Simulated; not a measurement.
# Lu, PBE: a self-consistent calculation at fixed positions

Program: an electronic-structure code (development build), plane waves with its own PAW datasets. The system is an isolated atom, molecule or cluster in a periodic box.

## Input

Lengths are in Å, energies in eV and positions fractional. Keys for the starting density, mixing and convergence are left out.

```yaml
crystal:
  lattice:
    - [9.056228, 0.0, 0.0]
    - [0.0, 6.851651, 0.0]
    - [0.0, 0.0, 9.33378]
  atoms:
    - { symbol: Lu, position: [0.027344, 0.292892, 0.706847] }
kpoints:
  mp_grid: { grid: [1, 1, 1], shift: [0.0, 0.0, 0.0] }
magnetization:
  spin_polarized: false
scf:
  occupations: { method: fermi_dirac }
  lower_state_search: "off"
hamiltonian:
  pseudopotentials: { kind: paw }
  xc: pbe
basis:
  ecutwfc: 420
```

## Result

- Free energy: -14728.4772 eV per cell, -14728.4772 eV per atom (its zero depends on the PAW datasets)
- Energy extrapolated to zero smearing: -14728.3367 eV per cell
- Valence electrons: 25
- k-points at the start of the run: 1
- Spin: not polarised

Electrons near each atom are the smooth valence density's integral over a sphere (radii in Å: Lu 1.40). The spheres may overlap, only waves up to 11 Å⁻¹ are summed, and the values aren't ionic charges.

| Atom | Electrons |
|---|---|
| Lu 1 | 22.68 |

Long-wave Fourier components of the smooth valence density, as its integral over the cell times exp(-iG·r), in electrons:

| h k l | d, Å | Re | Im |
|---|---|---|---|
| 0 0 1 | 9.334 | -6.33 | 22.8 |
| 1 0 0 | 9.056 | 23.2 | -4.03 |
| 0 1 0 | 6.852 | -6.01 | -21.8 |
| 1 0 1 | 6.500 | -2.23 | 22.4 |
| 1 0 -1 | 6.500 | -9.63 | -20.3 |
| 0 1 1 | 5.523 | 21.6 | 0.04 |
| 0 1 -1 | 5.523 | -18.5 | 11.1 |
| 1 1 0 | 5.464 | -9.20 | -19.5 |
| 1 -1 0 | 5.464 | -2.10 | 21.4 |
| 1 1 1 | 4.715 | 20.4 | -3.50 |
| 1 1 -1 | 4.715 | -15.7 | 13.5 |
| 1 -1 1 | 4.715 | -19.3 | -7.46 |
| 1 -1 -1 | 4.715 | 20.4 | -3.57 |
| 0 0 2 | 4.667 | -17.8 | -10.7 |

This state isn't known to be the ground state.
